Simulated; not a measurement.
# O4I2Bi2Ba2, PBE: a self-consistent calculation at fixed positions

Program: an electronic-structure code (development build), plane waves with its own PAW datasets. The cell is disordered. It was generated, and needn't be a real material.

## Input

Lengths are in Å, energies in eV and positions fractional. Keys for the starting density, mixing and convergence are left out.

```yaml
crystal:
  lattice:
    - [6.416613, 0.542598, -0.727666]
    - [0.680916, 6.862553, 0.142728]
    - [0.315932, 0.320672, 5.948244]
  atoms:
    - { symbol: O, position: [0.339094, 0.010809, 0.143834] }
    - { symbol: O, position: [0.591027, 0.135518, 0.07943] }
    - { symbol: O, position: [0.258041, 0.859431, 0.418902] }
    - { symbol: O, position: [0.521644, 0.278209, 0.643262] }
    - { symbol: I, position: [0.595435, 0.487879, 0.951895] }
    - { symbol: I, position: [0.12841, 0.547792, 0.887743] }
    - { symbol: Bi, position: [0.500578, 0.913698, 0.752303] }
    - { symbol: Bi, position: [0.20926, 0.316355, 0.350747] }
    - { symbol: Ba, position: [0.968184, 0.101824, 0.803148] }
    - { symbol: Ba, position: [0.831987, 0.759129, 0.324462] }
kpoints:
  mp_grid: { grid: [3, 3, 3], shift: [0.0, 0.0, 0.0] }
magnetization:
  spin_polarized: false
scf:
  occupations: { method: fermi_dirac }
  lower_state_search: "off"
hamiltonian:
  pseudopotentials: { kind: paw }
  xc: pbe
basis:
  ecutwfc: 420
```

## Result

- Free energy: -53981.4727 eV per cell, -5398.1473 eV per atom (its zero depends on the PAW datasets)
- Energy extrapolated to zero smearing: -53981.3590 eV per cell
- Valence electrons: 108
- k-points at the start of the run: 14
- Spin: not polarised

Electrons near each atom are the smooth valence density's integral over a sphere (radii in Å: O 0.95, I 1.40, Bi 1.40, Ba 1.40). The spheres may overlap, only waves up to 11 Å⁻¹ are summed, and the values aren't ionic charges.

| Atom | Electrons |
|---|---|
| O 1 | 5.31 |
| O 2 | 5.38 |
| O 3 | 5.35 |
| O 4 | 5.41 |
| I 5 | 15.07 |
| I 6 | 15.12 |
| Bi 7 | 12.69 |
| Bi 8 | 12.63 |
| Ba 9 | 7.37 |
| Ba 10 | 7.34 |

Long-wave Fourier components of the smooth valence density, as the integral over the cell of the density times exp(-iG·r), in electrons:

| h k l | d, Å | Re | Im |
|---|---|---|---|
| 0 1 0 | 6.759 | -4.91 | -4.64 |
| 1 0 0 | 6.360 | -14.3 | -13.2 |
| 0 0 1 | 5.932 | 17.0 | 11.2 |
| 1 1 0 | 5.126 | -13.3 | 4.71 |
| 0 1 1 | 4.673 | -17.7 | -2.93 |
| 1 0 -1 | 4.499 | -0.26 | 15.3 |
| 0 1 -1 | 4.270 | -10.3 | 3.59 |
| 1 -1 0 | 4.257 | -5.02 | -2.56 |
| 1 0 1 | 4.193 | -12.9 | 1.10 |
| 1 1 1 | 3.902 | 7.38 | 10.3 |
| 1 1 -1 | 3.856 | 8.67 | -7.51 |
| 1 -1 -1 | 3.644 | 1.62 | 10.1 |
| 0 2 0 | 3.379 | 14.0 | 7.16 |
| 1 -1 1 | 3.299 | -13.5 | -13.3 |

This state isn't known to be the ground state.
